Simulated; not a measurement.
# Cu2O14H4Ca2Ti2Si2, PBE +U: a self-consistent calculation at fixed positions

Program: an electronic-structure code (development build), plane waves with its own PAW datasets. The cell is a stack of two films. It was generated, and needn't be a real material.

## Input

Lengths are in Å, energies in eV and positions fractional. Keys for the starting density, mixing and convergence are left out.

```yaml
crystal:
  lattice:
    - [5.414628, 0.052117, -0.050471]
    - [-1.189656, -5.536491, 0.024722]
    - [-0.087578, -0.023941, 9.339285]
  atoms:
    - { symbol: Cu, position: [0.027143, 0.38114, 0.032887], spin: 1.0 }
    - { symbol: Cu, position: [0.766826, 0.848984, 0.070886], spin: 1.0 }
    - { symbol: O, position: [0.316912, 0.29352, 0.13782] }
    - { symbol: O, position: [0.592028, 0.70956, 0.24441] }
    - { symbol: O, position: [0.865292, 0.2824, 0.220607] }
    - { symbol: O, position: [0.054328, 0.806784, 0.193764] }
    - { symbol: H, position: [0.394097, 0.183593, 0.076829] }
    - { symbol: H, position: [0.47518, 0.573559, 0.215842] }
    - { symbol: H, position: [0.677279, 0.266005, 0.252112] }
    - { symbol: H, position: [0.242231, 0.828585, 0.165997] }
    - { symbol: Ca, position: [0.286254, 0.879705, 0.903955] }
    - { symbol: Ca, position: [0.400447, 0.330785, 0.587587] }
    - { symbol: Ti, position: [0.847454, 0.109296, 0.747475], spin: 1.0 }
    - { symbol: Ti, position: [0.627204, 0.887328, 0.431905], spin: 1.0 }
    - { symbol: Si, position: [0.048022, 0.679697, 0.587889] }
    - { symbol: Si, position: [0.636727, 0.530416, 0.90354] }
    - { symbol: O, position: [0.662676, 0.067406, 0.589999] }
    - { symbol: O, position: [0.023588, 0.143743, 0.905063] }
    - { symbol: O, position: [0.287734, 0.681189, 0.490347] }
    - { symbol: O, position: [0.05384, 0.444486, 0.690769] }
    - { symbol: O, position: [0.965322, 0.099006, 0.375419] }
    - { symbol: O, position: [0.634623, 0.764636, 0.800996] }
    - { symbol: O, position: [0.099487, 0.94494, 0.672515] }
    - { symbol: O, position: [0.784423, 0.626681, 0.507768] }
    - { symbol: O, position: [0.583274, 0.26254, 0.820665] }
    - { symbol: O, position: [0.469368, 0.145627, 0.358695] }
kpoints:
  mp_grid: { grid: [4, 3, 2], shift: [0.5, 0.0, 0.5] }
magnetization:
  spin_polarized: true
scf:
  occupations: { method: fermi_dirac }
hamiltonian:
  pseudopotentials: { kind: paw }
  xc: pbe
  hubbard:
    projectors: all-electron-ortho-atomic
    sites:
      - { species: Cu, l: d, u: 4.47, j: 0.91 }
      - { species: Ti, l: d, u: 6.36, j: 0.72 }
basis:
  ecutwfc: 420
```

## Result

- Free energy: -31156.8277 eV per cell, -1198.3395 eV per atom (its zero depends on the PAW datasets)
- Energy extrapolated to zero smearing: -31156.7467 eV per cell
- Valence electrons: 178
- k-points at the start of the run: 12
- Spin: collinear
- Total spin moment of the cell: about 1.8 μB

Electrons near each atom are the smooth valence density's integral over a sphere (radii in Å: Cu 1.40, O 0.95, H 0.66, Ca 1.40, Ti 1.40, Si 1.40). The spheres may overlap, only waves up to 11 Å⁻¹ are summed, and the values aren't ionic charges. The spin moments are the program's own, from other spheres that don't overlap.

| Atom | Electrons | Spin moment, μB |
|---|---|---|
| Cu 1 | 19.03 | 0.17 |
| Cu 2 | 18.70 | 0.06 |
| O 3 | 5.68 | 0.07 |
| O 4 | 5.92 | 0.01 |
| O 5 | 5.57 | 0.01 |
| O 6 | 5.61 | 0.13 |
| H 7 | 0.99 | 0.00 |
| H 8 | 1.19 | 0.00 |
| H 9 | 0.89 | 0.00 |
| H 10 | 0.91 | 0.00 |
| Ca 11 | 8.54 | 0.00 |
| Ca 12 | 8.57 | 0.00 |
| Ti 13 | 12.59 | 0.01 |
| Ti 14 | 11.86 | -0.02 |
| Si 15 | 7.49 | 0.00 |
| Si 16 | 4.92 | 0.01 |
| O 17 | 5.93 | 0.05 |
| O 18 | 5.85 | 0.04 |
| O 19 | 5.88 | 0.01 |
| O 20 | 5.85 | 0.00 |
| O 21 | 5.34 | 0.23 |
| O 22 | 5.82 | 0.01 |
| O 23 | 5.87 | 0.00 |
| O 24 | 5.91 | 0.01 |
| O 25 | 5.85 | 0.00 |
| O 26 | 5.51 | 0.45 |

Long-wave Fourier components of the smooth valence density, as its integral over the cell times exp(-iG·r), in electrons:

| h k l | d, Å | Re | Im |
|---|---|---|---|
| 0 0 1 | 9.338 | 12.1 | 3.00 |
| 0 1 0 | 5.525 | 18.7 | -2.07 |
| 1 0 0 | 5.282 | 14.2 | 23.3 |
| 0 1 1 | 4.765 | 5.64 | -1.73 |
| 0 1 -1 | 4.745 | -14.4 | -7.51 |
| 0 0 2 | 4.669 | 13.2 | -15.2 |
| 1 0 -1 | 4.632 | 19.8 | -0.24 |
| 1 0 1 | 4.564 | 28.3 | 4.22 |
| 1 -1 0 | 4.321 | 7.68 | 30.9 |
| 1 -1 -1 | 3.948 | 2.65 | 18.2 |
| 1 -1 1 | 3.895 | 8.89 | 3.40 |
| 0 1 2 | 3.575 | -8.60 | 22.7 |
| 0 1 -2 | 3.558 | -8.12 | -4.46 |
| 1 0 -2 | 3.529 | 2.92 | 13.4 |

This state isn't known to be the ground state.
